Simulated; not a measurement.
# ICu4Ga8, PBE: a self-consistent calculation at fixed positions

Program: an electronic-structure code (development build), plane waves with its own PAW datasets. The cell is a known structure type with other elements put in, at an estimated volume. It was generated, and needn't be a real material.

## Input

Lengths are in Å, energies in eV and positions fractional. Keys for the starting density, mixing and convergence are left out.

```yaml
crystal:
  lattice:
    - [0.0, 0.0, 5.257794]
    - [4.41315, -4.41315, 2.628897]
    - [4.41315, 4.41315, -2.628897]
  atoms:
    - { symbol: I, position: [0.0, 0.0, 0.0] }
    - { symbol: Cu, position: [0.5, 0.0, 0.5] }
    - { symbol: Cu, position: [0.5, 0.5, 0.0] }
    - { symbol: Cu, position: [0.0, 0.0, 0.5] }
    - { symbol: Cu, position: [0.0, 0.5, 0.0] }
    - { symbol: Ga, position: [0.0, 0.34633, 0.34633] }
    - { symbol: Ga, position: [0.34633, 0.65367, 0.34633] }
    - { symbol: Ga, position: [0.0, 0.65367, 0.65367] }
    - { symbol: Ga, position: [0.65367, 0.34633, 0.65367] }
    - { symbol: Ga, position: [0.5, 0.78473, 0.78473] }
    - { symbol: Ga, position: [0.28473, 0.21527, 0.78473] }
    - { symbol: Ga, position: [0.5, 0.21527, 0.21527] }
    - { symbol: Ga, position: [0.71527, 0.78473, 0.21527] }
kpoints:
  mp_grid: { grid: [4, 3, 3], shift: [0.0, 0.0, 0.0] }
magnetization:
  spin_polarized: false
scf:
  occupations: { method: fermi_dirac }
  lower_state_search: "off"
hamiltonian:
  pseudopotentials: { kind: paw }
  xc: pbe
basis:
  ecutwfc: 420
```

## Result

- Free energy: -64276.1442 eV per cell, -4944.3188 eV per atom (its zero depends on the PAW datasets)
- Energy extrapolated to zero smearing: -64276.0695 eV per cell
- Valence electrons: 197
- k-points at the start of the run: 14
- Spin: not polarised

Electrons near each atom are the smooth valence density's integral over a sphere (radii in Å: I 1.40, Cu 1.40, Ga 1.40). The spheres may overlap, only waves up to 11 Å⁻¹ are summed, and the values aren't ionic charges.

| Atom | Electrons |
|---|---|
| I 1 | 15.09 |
| Cu 2 | 18.69 |
| Cu 3 | 18.69 |
| Cu 4 | 18.69 |
| Cu 5 | 18.69 |
| Ga 6 | 11.99 |
| Ga 7 | 11.99 |
| Ga 8 | 11.99 |
| Ga 9 | 11.99 |
| Ga 10 | 12.13 |
| Ga 11 | 12.13 |
| Ga 12 | 12.13 |
| Ga 13 | 12.13 |

Long-wave Fourier components of the smooth valence density, as its integral over the cell times exp(-iG·r), in electrons:

| h k l | d, Å | Re | Im |
|---|---|---|---|
| 0 0 1 | 6.241 | -1.78 | 0.00 |
| 0 1 0 | 6.241 | -1.78 | 0.00 |
| 1 0 0 | 4.517 | -3.83 | 0.00 |
| 1 0 -1 | 4.517 | -3.80 | 0.00 |
| 1 1 0 | 4.517 | -3.80 | 0.00 |
| 1 1 -1 | 4.517 | -3.82 | 0.00 |
| 0 1 1 | 4.413 | -37.5 | 0.00 |
| 0 1 -1 | 4.413 | -37.5 | 0.00 |
| 1 0 1 | 3.157 | 6.23 | 0.00 |
| 1 0 -2 | 3.157 | 6.23 | 0.00 |
| 1 1 1 | 3.157 | 6.20 | 0.00 |
| 1 1 -2 | 3.157 | 6.23 | 0.00 |
| 1 2 0 | 3.157 | 6.23 | 0.00 |
| 1 2 -1 | 3.157 | 6.23 | 0.00 |

This state isn't known to be the ground state.
